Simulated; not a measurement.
# Li3Cd3, PBE: a self-consistent calculation at fixed positions

Program: an electronic-structure code (development build), plane waves with its own PAW datasets. The cell is a known structure type with other elements put in, then strained and with its atoms displaced. It was generated, and needn't be a real material.

## Input

Lengths are in Å, energies in eV and positions fractional. Keys for the starting density, mixing and convergence are left out.

```yaml
crystal:
  lattice:
    - [1.637143, 3.145882, 0.116154]
    - [-3.531762, 0.148644, -0.009701]
    - [0.026658, 0.35317, 9.967019]
  atoms:
    - { symbol: Li, position: [0.9712, 0.004022, 0.428104] }
    - { symbol: Li, position: [0.002998, 0.02388, 0.768675] }
    - { symbol: Li, position: [0.037165, 0.033436, 0.098027] }
    - { symbol: Cd, position: [0.650622, 0.318718, 0.620835] }
    - { symbol: Cd, position: [0.694092, 0.345856, 0.939343] }
    - { symbol: Cd, position: [0.657936, 0.333259, 0.265296] }
kpoints:
  mp_grid: { grid: [6, 6, 2], shift: [0.5, 0.5, 0.0] }
magnetization:
  spin_polarized: false
scf:
  occupations: { method: fermi_dirac }
  lower_state_search: "off"
hamiltonian:
  pseudopotentials: { kind: paw }
  xc: pbe
basis:
  ecutwfc: 420
```

## Result

- Free energy: -25377.3369 eV per cell, -4229.5562 eV per atom (its zero depends on the PAW datasets)
- Energy extrapolated to zero smearing: -25377.3011 eV per cell
- Valence electrons: 69
- k-points at the start of the run: 36
- Spin: not polarised

Electrons near each atom are the smooth valence density's integral over a sphere (radii in Å: Li 1.40, Cd 1.40). The spheres may overlap, only waves up to 11 Å⁻¹ are summed, and the values aren't ionic charges.

| Atom | Electrons |
|---|---|
| Li 1 | 2.80 |
| Li 2 | 3.00 |
| Li 3 | 2.92 |
| Cd 4 | 18.76 |
| Cd 5 | 18.78 |
| Cd 6 | 18.76 |

Long-wave Fourier components of the smooth valence density, as its integral over the cell times exp(-iG·r), in electrons:

| h k l | d, Å | Re | Im |
|---|---|---|---|
| 0 0 1 | 9.949 | 2.15 | 1.19 |
| 0 0 2 | 4.974 | -3.58 | -1.82 |
| 0 0 3 | 3.316 | 17.7 | 32.0 |
| 1 0 0 | 3.206 | -15.1 | 36.1 |
| 0 1 0 | 3.201 | -15.1 | -37.2 |
| 1 0 1 | 3.116 | 1.12 | 2.33 |
| 0 1 1 | 3.071 | -1.37 | -0.68 |
| 0 1 -1 | 3.024 | -3.30 | -0.56 |
| 1 0 -1 | 2.991 | 3.22 | 1.90 |
| 1 -1 0 | 2.986 | -15.0 | -33.9 |
| 1 -1 1 | 2.892 | -1.60 | -2.26 |
| 1 -1 -1 | 2.828 | -1.77 | 0.53 |
| 1 0 2 | 2.785 | 2.60 | 2.04 |
| 0 1 2 | 2.724 | -1.71 | 2.00 |

This state isn't known to be the ground state.
